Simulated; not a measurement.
# F6SnCu, PBE +U: a self-consistent calculation at fixed positions

Program: an electronic-structure code (development build), plane waves with its own PAW datasets. The cell is disordered. It was generated, and needn't be a real material.

## Input

Lengths are in Å, energies in eV and positions fractional. Keys for the starting density, mixing and convergence are left out.

```yaml
crystal:
  lattice:
    - [4.282663, -0.966656, 0.151666]
    - [0.983435, 5.306249, 0.002722]
    - [0.010902, 0.266167, 5.132442]
  atoms:
    - { symbol: F, position: [0.911657, 0.232294, 0.483605] }
    - { symbol: F, position: [0.604293, 0.050268, 0.820769] }
    - { symbol: F, position: [0.62634, 0.592399, 0.860077] }
    - { symbol: F, position: [0.357122, 0.43186, 0.435986] }
    - { symbol: Sn, position: [0.11227, 0.302915, 0.973472] }
    - { symbol: Cu, position: [0.878401, 0.778033, 0.300105] }
    - { symbol: F, position: [0.424184, 0.05469, 0.452852] }
    - { symbol: F, position: [0.237434, 0.749627, 0.711443] }
kpoints:
  mp_grid: { grid: [4, 4, 4], shift: [0.5, 0.0, 0.0] }
magnetization:
  spin_polarized: true
scf:
  occupations: { method: fermi_dirac }
hamiltonian:
  pseudopotentials: { kind: paw }
  xc: pbe
  hubbard:
    projectors: all-electron-ortho-atomic
    sites: [{ species: Cu, l: d, u_eff: 1.65 }]
basis:
  ecutwfc: 420
```

## Result

- Free energy: -17486.6251 eV per cell, -2185.8281 eV per atom (its zero depends on the PAW datasets)
- Energy extrapolated to zero smearing: -17486.5386 eV per cell
- Valence electrons: 75
- k-points at the start of the run: 32
- Spin: collinear
- Total spin moment of the cell: about 3.0 μB

Electrons near each atom are the smooth valence density's integral over a sphere (radii in Å: F 0.96, Sn 1.40, Cu 1.40). The spheres may overlap, only waves up to 11 Å⁻¹ are summed, and the values aren't ionic charges. The spin moments are the program's own, from other spheres that don't overlap.

| Atom | Electrons | Spin moment, μB |
|---|---|---|
| F 1 | 6.49 | 0.41 |
| F 2 | 6.49 | 0.40 |
| F 3 | 6.51 | 0.30 |
| F 4 | 6.46 | 0.52 |
| Sn 5 | 11.65 | 0.03 |
| Cu 6 | 17.63 | 0.15 |
| F 7 | 6.42 | 0.66 |
| F 8 | 6.46 | 0.51 |

Eigenvalues of the Hubbard occupation matrices (spin up; spin down):

- Cu 6 3d: 0.99 0.99 1.00 1.00 1.00; 0.92 0.97 0.97 0.98 0.99

Long-wave Fourier components of the smooth valence density, as its integral over the cell times exp(-iG·r), in electrons:

| h k l | d, Å | Re | Im |
|---|---|---|---|
| 0 1 0 | 5.385 | 0.97 | 2.98 |
| 0 0 1 | 5.130 | -7.59 | -2.22 |
| 1 0 0 | 4.388 | 6.62 | 2.43 |
| 0 1 1 | 3.817 | 1.72 | -5.06 |
| 0 1 -1 | 3.620 | -12.7 | -2.01 |
| 1 -1 0 | 3.470 | 8.82 | 3.16 |
| 1 0 1 | 3.381 | 9.64 | -13.4 |
| 1 1 0 | 3.337 | -12.9 | 7.99 |
| 1 0 -1 | 3.291 | -6.13 | 13.9 |
| 1 -1 -1 | 2.892 | 12.2 | 23.3 |
| 1 1 1 | 2.868 | 7.35 | 1.33 |
| 1 -1 1 | 2.858 | -6.11 | -10.0 |
| 1 1 -1 | 2.731 | -17.9 | -18.7 |
| 0 2 0 | 2.692 | -15.4 | 1.14 |

This state isn't known to be the ground state.
